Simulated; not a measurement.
# Mg2Na2O6C2, a composed functional: a self-consistent calculation at fixed positions

Program: an electronic-structure code (development build), plane waves with its own PAW datasets. The cell is a known structure type with other elements put in, at an estimated volume, with no exact symmetry. It was generated, and needn't be a real material.

## Input

Lengths are in Å, energies in eV and positions fractional. Keys for the starting density, mixing and convergence are left out.

```yaml
crystal:
  lattice:
    - [5.01065178, -0.08503094, -0.10961898]
    - [2.57996204, -4.40095982, -0.08726218]
    - [1.04979535, -0.05598143, -5.46773449]
  atoms:
    - { symbol: Mg, position: [0.985932, 0.004513, 0.002059] }
    - { symbol: Mg, position: [0.986622, 0.011774, 0.501556] }
    - { symbol: Na, position: [0.304794, 0.353356, 0.770292] }
    - { symbol: Na, position: [0.703678, 0.678627, 0.231774] }
    - { symbol: O, position: [0.840491, 0.800666, 0.780333] }
    - { symbol: O, position: [0.364489, 0.794857, 0.711349] }
    - { symbol: O, position: [0.178586, 0.174072, 0.215716] }
    - { symbol: O, position: [0.617654, 0.159299, 0.295836] }
    - { symbol: O, position: [0.852048, 0.322058, 0.751902] }
    - { symbol: O, position: [0.197954, 0.616222, 0.260399] }
    - { symbol: C, position: [0.673849, 0.652399, 0.731552] }
    - { symbol: C, position: [0.346823, 0.355067, 0.239003] }
kpoints:
  mp_grid: { grid: [4, 4, 4], shift: [0.0, 0.0, 0.5] }
magnetization:
  spin_polarized: false
scf:
  occupations: { method: fermi_dirac }
  lower_state_search: "off"
hamiltonian:
  pseudopotentials: { kind: paw }
  xc: { exchange: rpbe, correlation: lda }
basis:
  ecutwfc: 420
```

## Result

- Free energy: -10856.4495 eV per cell, -904.7041 eV per atom (its zero depends on the PAW datasets)
- Energy extrapolated to zero smearing: -10856.3571 eV per cell
- Valence electrons: 82
- k-points at the start of the run: 32
- Spin: not polarised

Electrons near each atom are the smooth valence density's integral over a sphere (radii in Å: Mg 1.40, Na 1.40, O 0.95, C 1.06). The spheres may overlap, only waves up to 11 Å⁻¹ are summed, and the values aren't ionic charges.

| Atom | Electrons |
|---|---|
| Mg 1 | 9.66 |
| Mg 2 | 9.74 |
| Na 3 | 8.44 |
| Na 4 | 8.42 |
| O 5 | 5.88 |
| O 6 | 5.97 |
| O 7 | 5.82 |
| O 8 | 6.09 |
| O 9 | 5.93 |
| O 10 | 6.27 |
| C 11 | 4.87 |
| C 12 | 6.05 |

Long-wave Fourier components of the smooth valence density, as its integral over the cell times exp(-iG·r), in electrons:

| h k l | d, Å | Re | Im |
|---|---|---|---|
| 0 0 1 | 5.443 | 0.80 | 0.21 |
| 0 1 0 | 4.356 | 7.26 | -0.27 |
| 1 1 0 | 4.327 | 6.00 | 2.64 |
| 1 0 0 | 4.215 | 11.2 | 0.32 |
| 1 1 1 | 3.756 | 0.76 | 3.32 |
| 1 0 1 | 3.654 | 0.99 | 1.76 |
| 0 1 1 | 3.424 | -2.57 | -2.04 |
| 0 1 -1 | 3.379 | 0.70 | 1.12 |
| 1 1 -1 | 3.109 | -6.11 | -2.54 |
| 1 0 -1 | 3.083 | 2.46 | -2.41 |
| 0 0 2 | 2.721 | -25.9 | -0.14 |
| 1 1 2 | 2.533 | 11.7 | -1.17 |
| 1 2 0 | 2.532 | 20.4 | -3.37 |
| 1 0 2 | 2.492 | 13.7 | 1.93 |

This state isn't known to be the ground state.
